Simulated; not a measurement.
# Rb2Al2F8, r2SCAN: a self-consistent calculation at fixed positions

Program: an electronic-structure code (development build), plane waves with its own PAW datasets. The cell is strained, with displaced atoms. It was generated, and needn't be a real material.

## Input

Lengths are in Å, energies in eV and positions fractional. Keys for the starting density, mixing and convergence are left out.

```yaml
crystal:
  lattice:
    - [5.189721, 0.009937, -0.00684]
    - [0.009937, 5.18178, 0.003164]
    - [-0.008376, 0.003875, 6.332433]
  atoms:
    - { symbol: Rb, position: [0.004924, 0.49347, 0.491496] }
    - { symbol: Rb, position: [0.496604, 0.000995, 0.501036] }
    - { symbol: Al, position: [0.99936, 0.983042, 0.00386] }
    - { symbol: Al, position: [0.503116, 0.50035, 0.992795] }
    - { symbol: F, position: [0.283368, 0.222222, 0.009374] }
    - { symbol: F, position: [0.78812, 0.287628, 0.001696] }
    - { symbol: F, position: [0.717935, 0.786413, 0.000101] }
    - { symbol: F, position: [0.217923, 0.707222, 0.006868] }
    - { symbol: F, position: [0.994643, 0.990964, 0.270639] }
    - { symbol: F, position: [0.492044, 0.498893, 0.733459] }
    - { symbol: F, position: [0.001996, 0.030973, 0.725636] }
    - { symbol: F, position: [0.50984, 0.481135, 0.288228] }
kpoints:
  mp_grid: { grid: [4, 4, 3], shift: [0.5, 0.0, 0.5] }
magnetization:
  spin_polarized: false
scf:
  occupations: { method: fermi_dirac }
  lower_state_search: "off"
hamiltonian:
  pseudopotentials: { kind: paw }
  xc: r2scan
basis:
  ecutwfc: 500
```

## Result

- Free energy: -14135.0354 eV per cell, -1177.9196 eV per atom (its zero depends on the PAW datasets)
- Energy extrapolated to zero smearing: -14135.0354 eV per cell
- Valence electrons: 80
- k-points at the start of the run: 24
- Spin: not polarised

Electrons near each atom are the smooth valence density's integral over a sphere (radii in Å: Rb 1.40, Al 1.40, F 0.96). The spheres may overlap, only waves up to 11 Å⁻¹ are summed, and the values aren't ionic charges.

| Atom | Electrons |
|---|---|
| Rb 1 | 7.46 |
| Rb 2 | 7.45 |
| Al 3 | 4.65 |
| Al 4 | 4.75 |
| F 5 | 6.82 |
| F 6 | 6.83 |
| F 7 | 6.85 |
| F 8 | 6.84 |
| F 9 | 6.83 |
| F 10 | 6.84 |
| F 11 | 6.79 |
| F 12 | 6.77 |

Long-wave Fourier components of the smooth valence density, as its integral over the cell times exp(-iG·r), in electrons:

| h k l | d, Å | Re | Im |
|---|---|---|---|
| 0 0 1 | 6.332 | 11.8 | -0.95 |
| 1 0 0 | 5.190 | 0.20 | -0.14 |
| 0 1 0 | 5.182 | -0.76 | -2.09 |
| 1 0 -1 | 4.019 | 0.15 | 0.76 |
| 0 1 1 | 4.013 | 0.46 | 0.49 |
| 1 0 1 | 4.009 | 0.98 | -0.33 |
| 0 1 -1 | 4.008 | -0.95 | 0.51 |
| 1 1 0 | 3.674 | 13.9 | 0.28 |
| 1 -1 0 | 3.660 | 14.2 | 0.93 |
| 1 1 -1 | 3.179 | 3.30 | 0.19 |
| 1 1 1 | 3.176 | 6.84 | 0.79 |
| 1 -1 -1 | 3.172 | 7.87 | 0.14 |
| 0 0 2 | 3.166 | 10.7 | 0.38 |
| 1 -1 1 | 3.165 | 2.84 | 0.77 |

This state isn't known to be the ground state.
